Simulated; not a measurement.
# Nb4Ni4Ge4, RPBE: a self-consistent calculation at fixed positions

Program: an electronic-structure code (development build), plane waves with its own PAW datasets. The cell matches entry 2021102 of the Crystallography Open Database, at 0.987 times its volume per atom.

## Input

Lengths are in Å, energies in eV and positions fractional. Keys for the starting density, mixing and convergence are left out.

```yaml
crystal:
  lattice:
    - [6.27186203, 0.0, 0.0]
    - [0.0, 3.74515465, 0.0]
    - [0.0, 0.0, 7.1723799]
  atoms:
    - { symbol: Nb, position: [0.01789, 0.25, 0.67656] }
    - { symbol: Nb, position: [0.48211, 0.75, 0.17656] }
    - { symbol: Nb, position: [0.51789, 0.25, 0.82344] }
    - { symbol: Nb, position: [0.98211, 0.75, 0.32344] }
    - { symbol: Ni, position: [0.15738, 0.25, 0.06922] }
    - { symbol: Ni, position: [0.34262, 0.75, 0.56922] }
    - { symbol: Ni, position: [0.65738, 0.25, 0.43078] }
    - { symbol: Ni, position: [0.84262, 0.75, 0.93078] }
    - { symbol: Ge, position: [0.27997, 0.25, 0.38311] }
    - { symbol: Ge, position: [0.22003, 0.75, 0.88311] }
    - { symbol: Ge, position: [0.77997, 0.25, 0.11689] }
    - { symbol: Ge, position: [0.72003, 0.75, 0.61689] }
kpoints:
  mp_grid: { grid: [3, 5, 3], shift: [0.5, 0.5, 0.0] }
magnetization:
  spin_polarized: false
scf:
  occupations: { method: fermi_dirac, width: 0.0734 }
  lower_state_search: "off"
hamiltonian:
  pseudopotentials: { kind: paw }
  xc: rpbe
basis:
  ecutwfc: 420
```

## Result

- Free energy: -58824.0972 eV per cell, -4902.0081 eV per atom (its zero depends on the PAW datasets)
- Energy extrapolated to zero smearing: -58824.0310 eV per cell
- Valence electrons: 180
- k-points at the start of the run: 12
- Spin: not polarised

Electrons near each atom are the smooth valence density's integral over a sphere (radii in Å: Nb 1.40, Ni 1.38, Ge 1.40). The spheres may overlap, only waves up to 11 Å⁻¹ are summed, and the values aren't ionic charges.

| Atom | Electrons |
|---|---|
| Nb 1 | 11.35 |
| Nb 2 | 11.35 |
| Nb 3 | 11.35 |
| Nb 4 | 11.35 |
| Ni 5 | 18.04 |
| Ni 6 | 18.04 |
| Ni 7 | 18.04 |
| Ni 8 | 18.04 |
| Ge 9 | 13.60 |
| Ge 10 | 13.60 |
| Ge 11 | 13.60 |
| Ge 12 | 13.60 |

Long-wave Fourier components of the smooth valence density, as the integral over the cell of the density times exp(-iG·r), in electrons:

| h k l | d, Å | Re | Im |
|---|---|---|---|
| 1 0 1 | 4.721 | 21.0 | 0.00 |
| 1 0 -1 | 4.721 | 21.0 | 0.00 |
| 0 0 2 | 3.586 | 22.8 | 0.00 |
| 0 1 1 | 3.320 | -24.5 | 0.00 |
| 0 1 -1 | 3.320 | 24.5 | 0.00 |
| 2 0 0 | 3.136 | -31.4 | 0.00 |
| 1 0 2 | 3.113 | 0.69 | 0.00 |
| 1 0 -2 | 3.113 | -0.69 | 0.00 |
| 1 1 1 | 2.934 | -11.7 | 0.00 |
| 1 1 -1 | 2.934 | -11.7 | 0.00 |
| 1 -1 1 | 2.934 | 11.7 | 0.00 |
| 1 -1 -1 | 2.934 | 11.7 | 0.00 |
| 2 0 1 | 2.873 | -6.22 | 0.00 |
| 2 0 -1 | 2.873 | 6.22 | 0.00 |

This state isn't known to be the ground state. Spin polarisation was switched off, and a magnetic state may lie much lower.
